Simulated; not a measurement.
# Y2Si2O7, BLYP: a self-consistent calculation at fixed positions

Program: an electronic-structure code (development build), plane waves with its own PAW datasets. The cell is a slab in vacuum. It was generated, and needn't be a real material.

## Input

Lengths are in Å, energies in eV and positions fractional. Keys for the starting density, mixing and convergence are left out.

```yaml
crystal:
  lattice:
    - [6.845529, 0.0, 0.0]
    - [1.678429, -5.356147, 0.0]
    - [0.0, 0.0, 20.30801915]
  atoms:
    - { symbol: "Y", position: [0.99645, 0.670894, 0.55011826] }
    - { symbol: "Y", position: [0.349626, 0.321083, 0.43178355] }
    - { symbol: Si, position: [0.887714, 0.186417, 0.45075793] }
    - { symbol: Si, position: [0.45283, 0.75194, 0.52788611] }
    - { symbol: O, position: [0.378799, 0.957435, 0.58144613] }
    - { symbol: O, position: [0.668096, 0.390946, 0.41855387] }
    - { symbol: O, position: [0.680931, 0.581274, 0.54827976] }
    - { symbol: O, position: [0.846204, 0.048055, 0.51878825] }
    - { symbol: O, position: [0.319118, 0.584421, 0.51068617] }
    - { symbol: O, position: [0.490097, 0.922691, 0.45585848] }
    - { symbol: O, position: [0.015112, 0.382842, 0.46514993] }
kpoints:
  mp_grid: { grid: [3, 4, 1], shift: [0.5, 0.0, 0.0] }
magnetization:
  spin_polarized: false
scf:
  occupations: { method: cold, width: 0.2528 }
  lower_state_search: "off"
hamiltonian:
  pseudopotentials: { kind: paw }
  xc: blyp
efield:
  axis: 3
  dipole_correction: true
  amplitude: 0.208
basis:
  ecutwfc: 420
```

## Result

- Free energy: -12995.7855 eV per cell, -1181.4350 eV per atom (its zero depends on the PAW datasets)
- Energy extrapolated to zero smearing: -12995.7918 eV per cell
- Valence electrons: 72
- k-points at the start of the run: 7
- Spin: not polarised

Electrons near each atom are the smooth valence density's integral over a sphere (radii in Å: Y 1.40, Si 1.40, O 0.95). The spheres may overlap, only waves up to 11 Å⁻¹ are summed, and the values aren't ionic charges.

| Atom | Electrons |
|---|---|
| Y 1 | 8.79 |
| Y 2 | 8.90 |
| Si 3 | 5.56 |
| Si 4 | 7.45 |
| O 5 | 5.72 |
| O 6 | 5.65 |
| O 7 | 5.74 |
| O 8 | 5.74 |
| O 9 | 5.96 |
| O 10 | 5.65 |
| O 11 | 5.82 |

Long-wave Fourier components of the smooth valence density, as its integral over the cell times exp(-iG·r), in electrons:

| h k l | d, Å | Re | Im |
|---|---|---|---|
| 0 0 1 | 20.308 | -67.1 | -1.66 |
| 0 0 2 | 10.154 | 53.9 | 2.58 |
| 0 0 3 | 6.769 | -35.7 | -2.37 |
| 1 0 0 | 6.532 | -6.05 | -0.74 |
| 1 0 1 | 6.218 | 5.24 | 3.25 |
| 1 0 -1 | 6.218 | 4.52 | -2.06 |
| 1 0 2 | 5.494 | -1.86 | -5.06 |
| 1 0 -2 | 5.494 | -1.66 | 4.62 |
| 0 1 0 | 5.356 | -8.57 | 0.65 |
| 0 1 1 | 5.179 | -1.27 | 2.09 |
| 0 1 -1 | 5.179 | 17.5 | -4.40 |
| 0 0 4 | 5.077 | 17.1 | 1.12 |
| 1 1 0 | 4.927 | -3.32 | -2.03 |
| 1 1 1 | 4.788 | 4.68 | 0.39 |

This state isn't known to be the ground state.
